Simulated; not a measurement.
# PbBa3O, PBE0: a self-consistent calculation at fixed positions

Program: an electronic-structure code (development build), plane waves with its own PAW datasets. The cell is strained, with displaced atoms. It was generated, and needn't be a real material.

## Input

Lengths are in Å, energies in eV and positions fractional. Keys for the starting density, mixing and convergence are left out.

```yaml
crystal:
  lattice:
    - [5.640821, -0.065327, -0.002329]
    - [-0.065327, 5.468731, 0.063414]
    - [-0.002329, 0.063414, 5.301576]
  atoms:
    - { symbol: Pb, position: [0.997983, 0.003523, 0.990416] }
    - { symbol: Ba, position: [0.002747, 0.505897, 0.504979] }
    - { symbol: Ba, position: [0.501097, 0.000501, 0.500671] }
    - { symbol: Ba, position: [0.497965, 0.507865, 0.009041] }
    - { symbol: O, position: [0.496692, 0.500997, 0.500163] }
kpoints:
  mp_grid: { grid: [2, 2, 3], shift: [0, 0, 0] }
magnetization:
  spin_polarized: false
scf:
  occupations: { method: fermi_dirac, width: 0.028 }
hamiltonian:
  pseudopotentials: { kind: paw }
  xc: pbe0
basis:
  ecutwfc: 420
```

## Result

The hybrid ran on the mesh above. Its free energy and density were then corrected to a 3×4×4 mesh, by adding the change that a PBE run showed between the two meshes.

- Free energy: -30338.7964 eV per cell, -6067.7593 eV per atom (its zero depends on the PAW datasets)
- Valence electrons: 50
- k-points at the start of the run: 8
- Spin: not polarised

Electrons near each atom are the smooth valence density's integral over a sphere (radii in Å: Pb 1.40, Ba 1.40, O 0.95). The spheres may overlap, only waves up to 11 Å⁻¹ are summed, and the values aren't ionic charges.

| Atom | Electrons |
|---|---|
| Pb 1 | 12.09 |
| Ba 2 | 7.36 |
| Ba 3 | 7.37 |
| Ba 4 | 7.39 |
| O 5 | 5.64 |

Long-wave Fourier components of the smooth valence density, as its integral over the cell times exp(-iG·r), in electrons:

| h k l | d, Å | Re | Im |
|---|---|---|---|
| 1 0 0 | 5.640 | -0.94 | -0.14 |
| 0 1 0 | 5.466 | -0.88 | 0.35 |
| 0 0 1 | 5.301 | -0.89 | 0.56 |
| 1 -1 0 | 3.972 | 9.88 | 0.71 |
| 1 1 0 | 3.880 | 9.78 | 0.13 |
| 1 0 -1 | 3.863 | 9.75 | -0.77 |
| 1 0 1 | 3.861 | 9.73 | 1.20 |
| 0 1 1 | 3.851 | 9.78 | 0.56 |
| 0 1 -1 | 3.761 | 9.59 | -0.87 |
| 1 -1 -1 | 3.205 | 14.5 | 0.29 |
| 1 1 1 | 3.155 | 14.2 | -0.37 |
| 1 -1 1 | 3.152 | 14.1 | 0.57 |
| 1 1 -1 | 3.107 | 13.8 | -0.64 |
| 2 0 0 | 2.820 | 20.5 | 0.30 |

This state isn't known to be the ground state.
